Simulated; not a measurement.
# BaVO3, a composed functional: a self-consistent calculation at fixed positions

Program: an electronic-structure code (development build), plane waves with its own PAW datasets. The cell is a known structure type with other elements put in, at an estimated volume. It was generated, and needn't be a real material.

## Input

Lengths are in Å, energies in eV and positions fractional. Keys for the starting density, mixing and convergence are left out.

```yaml
crystal:
  lattice:
    - [4.022421, 0.0, 0.0]
    - [0.0, 4.022421, 0.0]
    - [0.0, 0.0, 4.022421]
  atoms:
    - { symbol: Ba, position: [0.5, 0.5, 0.5] }
    - { symbol: V, position: [0.0, 0.0, 0.0], spin: 2.0 }
    - { symbol: O, position: [0.0, 0.0, 0.5] }
    - { symbol: O, position: [0.5, 0.0, 0.0] }
    - { symbol: O, position: [0.0, 0.5, 0.0] }
kpoints:
  mp_grid: { grid: [3, 3, 3], shift: [0, 0, 0] }
magnetization:
  spin_polarized: true
scf:
  occupations: { method: fermi_dirac }
hamiltonian:
  pseudopotentials: { kind: paw }
  xc: { preset: r2scan0, exx: 0.125 }
basis:
  ecutwfc: 500
```

## Result

The hybrid ran on the mesh above. Its free energy and density were then corrected to a 5×5×5 mesh, by adding the change that an r2SCAN run showed between the two meshes.

- Free energy: -10592.4156 eV per cell, -2118.4831 eV per atom (its zero depends on the PAW datasets)
- Valence electrons: 41
- Spin: collinear
- Total spin moment of the cell: about 1.0 μB

Electrons near each atom are the smooth valence density's integral over a sphere (radii in Å: Ba 1.40, V 1.40, O 0.95). The spheres may overlap, only waves up to 11 Å⁻¹ are summed, and the values aren't ionic charges. The spin moments are the program's own, from other spheres that don't overlap.

| Atom | Electrons | Spin moment, μB |
|---|---|---|
| Ba 1 | 7.41 | 0.00 |
| V 2 | 12.62 | 0.92 |
| O 3 | 5.71 | -0.04 |
| O 4 | 5.71 | -0.04 |
| O 5 | 5.71 | -0.04 |

Long-wave Fourier components of the smooth valence density, as its integral over the cell times exp(-iG·r), in electrons:

| h k l | d, Å | Re | Im |
|---|---|---|---|
| 0 0 1 | 4.022 | 9.54 | 0.00 |
| 0 1 0 | 4.022 | 9.54 | 0.00 |
| 1 0 0 | 4.022 | 9.54 | 0.00 |
| 0 1 1 | 2.844 | 6.53 | 0.00 |
| 0 1 -1 | 2.844 | 6.46 | 0.00 |
| 1 0 1 | 2.844 | 6.46 | 0.00 |
| 1 0 -1 | 2.844 | 6.53 | 0.00 |
| 1 1 0 | 2.844 | 6.53 | 0.00 |
| 1 -1 0 | 2.844 | 6.46 | 0.00 |
| 1 1 1 | 2.322 | -6.19 | 0.00 |
| 1 1 -1 | 2.322 | -6.19 | 0.00 |
| 1 -1 1 | 2.322 | -6.25 | 0.00 |
| 1 -1 -1 | 2.322 | -6.19 | 0.00 |
| 0 0 2 | 2.011 | 15.8 | 0.00 |

This state isn't known to be the ground state. A hybrid can settle in a wrong state on a partly filled d or f shell, so these values are doubtful.
